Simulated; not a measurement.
# Au3Gd3In3, r2SCAN: a self-consistent calculation at fixed positions

Program: an electronic-structure code (development build), plane waves with its own PAW datasets. The cell is strained, with displaced atoms. It was generated, and needn't be a real material.

## Input

Lengths are in Å, energies in eV and positions fractional. Keys for the starting density, mixing and convergence are left out.

```yaml
crystal:
  lattice:
    - [7.856424, 0.012669, 0.012233]
    - [-3.91724, 6.804927, 0.014478]
    - [0.006323, 0.012292, 4.046693]
  atoms:
    - { symbol: Au, position: [0.99684, 0.011269, 0.501292] }
    - { symbol: Au, position: [0.338697, 0.642399, 0.949868] }
    - { symbol: Au, position: [0.664038, 0.317925, 0.998794] }
    - { symbol: Gd, position: [0.607652, 0.018171, 0.534198] }
    - { symbol: Gd, position: [0.424143, 0.401839, 0.536116] }
    - { symbol: Gd, position: [0.989451, 0.61403, 0.486635] }
    - { symbol: In, position: [0.254516, 0.996976, 0.990831] }
    - { symbol: In, position: [0.778439, 0.755836, 0.991098] }
    - { symbol: In, position: [0.991757, 0.250241, 0.978692] }
kpoints:
  mp_grid: { grid: [3, 3, 5], shift: [0.0, 0.0, 0.0] }
magnetization:
  spin_polarized: false
scf:
  occupations: { method: fermi_dirac }
  lower_state_search: standard
hamiltonian:
  pseudopotentials: { kind: paw }
  xc: r2scan
basis:
  ecutwfc: 500
```

## Result

- Free energy: -84347.7413 eV per cell, -9371.9713 eV per atom (its zero depends on the PAW datasets)
- Energy extrapolated to zero smearing: -84347.5223 eV per cell
- Valence electrons: 150
- k-points at the start of the run: 23
- Spin: not polarised

Electrons near each atom are the smooth valence density's integral over a sphere (radii in Å: Au 1.40, Gd 1.40, In 1.40). The spheres may overlap, only waves up to 11 Å⁻¹ are summed, and the values aren't ionic charges.

| Atom | Electrons |
|---|---|
| Au 1 | 18.04 |
| Au 2 | 17.88 |
| Au 3 | 17.99 |
| Gd 4 | 15.84 |
| Gd 5 | 15.83 |
| Gd 6 | 15.82 |
| In 7 | 11.51 |
| In 8 | 11.56 |
| In 9 | 11.54 |

Long-wave Fourier components of the smooth valence density, as its integral over the cell times exp(-iG·r), in electrons:

| h k l | d, Å | Re | Im |
|---|---|---|---|
| 1 0 0 | 6.815 | 1.82 | 4.61 |
| 0 1 0 | 6.811 | 2.04 | -3.81 |
| 1 -1 0 | 6.796 | 2.95 | -2.95 |
| 0 0 1 | 4.047 | 3.75 | 11.7 |
| 1 1 0 | 3.937 | 20.6 | 14.2 |
| 2 -1 0 | 3.928 | 18.7 | -9.62 |
| 1 -2 0 | 3.926 | 10.7 | 3.06 |
| 1 0 1 | 3.488 | -6.43 | -8.30 |
| 0 1 1 | 3.488 | -10.9 | -1.71 |
| 1 -1 -1 | 3.478 | -4.50 | 2.02 |
| 1 -1 1 | 3.476 | -16.6 | 2.54 |
| 1 0 -1 | 3.471 | -12.6 | 4.20 |
| 0 1 -1 | 3.470 | -11.0 | 0.15 |
| 2 0 0 | 3.408 | 13.9 | 4.69 |

This state isn't known to be the ground state.
